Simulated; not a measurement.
# Hg2Cr3HfO8, a composed functional: a self-consistent calculation at fixed positions

Program: an electronic-structure code (development build), plane waves with its own PAW datasets. The cell is a crystal's, with a point defect. It was generated, and needn't be a real material.

## Input

Lengths are in Å, energies in eV and positions fractional. Keys for the starting density, mixing and convergence are left out.

```yaml
crystal:
  lattice:
    - [0.021764, 4.359179, 4.404659]
    - [4.469111, -0.014793, 4.441216]
    - [4.54455, 4.471174, -0.090231]
  atoms:
    - { symbol: Hg, position: [0.368222, 0.367853, 0.376561] }
    - { symbol: Hg, position: [0.635357, 0.629909, 0.614608] }
    - { symbol: Cr, position: [0.009588, 0.998359, 0.987163] }
    - { symbol: Hf, position: [0.52028, 0.012084, 0.989355] }
    - { symbol: Cr, position: [0.988019, 0.025959, 0.500772] }
    - { symbol: Cr, position: [0.00689, 0.480238, 0.003516] }
    - { symbol: O, position: [0.203677, 0.230976, 0.239236] }
    - { symbol: O, position: [0.161181, 0.798756, 0.773533] }
    - { symbol: O, position: [0.223214, 0.233043, 0.816447] }
    - { symbol: O, position: [0.778424, 0.183384, 0.800643] }
    - { symbol: O, position: [0.798439, 0.242755, 0.235866] }
    - { symbol: O, position: [0.753863, 0.755945, 0.800332] }
    - { symbol: O, position: [0.228792, 0.811942, 0.241367] }
    - { symbol: O, position: [0.753735, 0.768068, 0.208165] }
kpoints:
  mp_grid: { grid: [4, 4, 4], shift: [0.0, 0.5, 0.5] }
magnetization:
  spin_polarized: false
scf:
  occupations: { method: cold, width: 0.0115 }
  lower_state_search: "off"
hamiltonian:
  pseudopotentials: { kind: paw }
  xc: { exchange: slater, correlation: lda }
basis:
  ecutwfc: 420
```

## Result

- Free energy: -56931.4518 eV per cell, -4066.5323 eV per atom (its zero depends on the PAW datasets)
- Energy extrapolated to zero smearing: -56931.4518 eV per cell
- Valence electrons: 156
- k-points at the start of the run: 32
- Spin: not polarised

Electrons near each atom are the smooth valence density's integral over a sphere (radii in Å: Hg 1.40, Cr 1.40, Hf 1.40, O 0.95). The spheres may overlap, only waves up to 11 Å⁻¹ are summed, and the values aren't ionic charges.

| Atom | Electrons |
|---|---|
| Hg 1 | 18.57 |
| Hg 2 | 18.57 |
| Cr 3 | 14.03 |
| Hf 4 | 24.70 |
| Cr 5 | 13.72 |
| Cr 6 | 13.86 |
| O 7 | 5.71 |
| O 8 | 5.61 |
| O 9 | 5.68 |
| O 10 | 5.78 |
| O 11 | 5.60 |
| O 12 | 5.67 |
| O 13 | 5.59 |
| O 14 | 5.68 |

Long-wave Fourier components of the smooth valence density, as its integral over the cell times exp(-iG·r), in electrons:

| h k l | d, Å | Re | Im |
|---|---|---|---|
| 0 0 1 | 5.259 | 18.4 | 0.66 |
| 0 1 0 | 5.143 | 19.3 | -5.16 |
| 1 1 1 | 5.119 | -16.9 | 4.20 |
| 1 0 0 | 5.085 | 0.25 | 3.53 |
| 0 1 1 | 4.495 | 10.3 | 2.01 |
| 1 1 0 | 4.466 | -12.2 | -0.85 |
| 1 0 1 | 4.420 | -9.72 | 2.36 |
| 0 1 -1 | 3.187 | 36.8 | -4.82 |
| 1 0 -1 | 3.187 | 20.0 | 1.05 |
| 1 1 2 | 3.186 | -36.9 | 1.48 |
| 1 2 1 | 3.150 | -35.7 | 8.85 |
| 1 -1 0 | 3.118 | 20.5 | 3.57 |
| 2 1 1 | 3.098 | -20.8 | -2.23 |
| 0 1 2 | 2.737 | 37.7 | 1.99 |

This state isn't known to be the ground state.
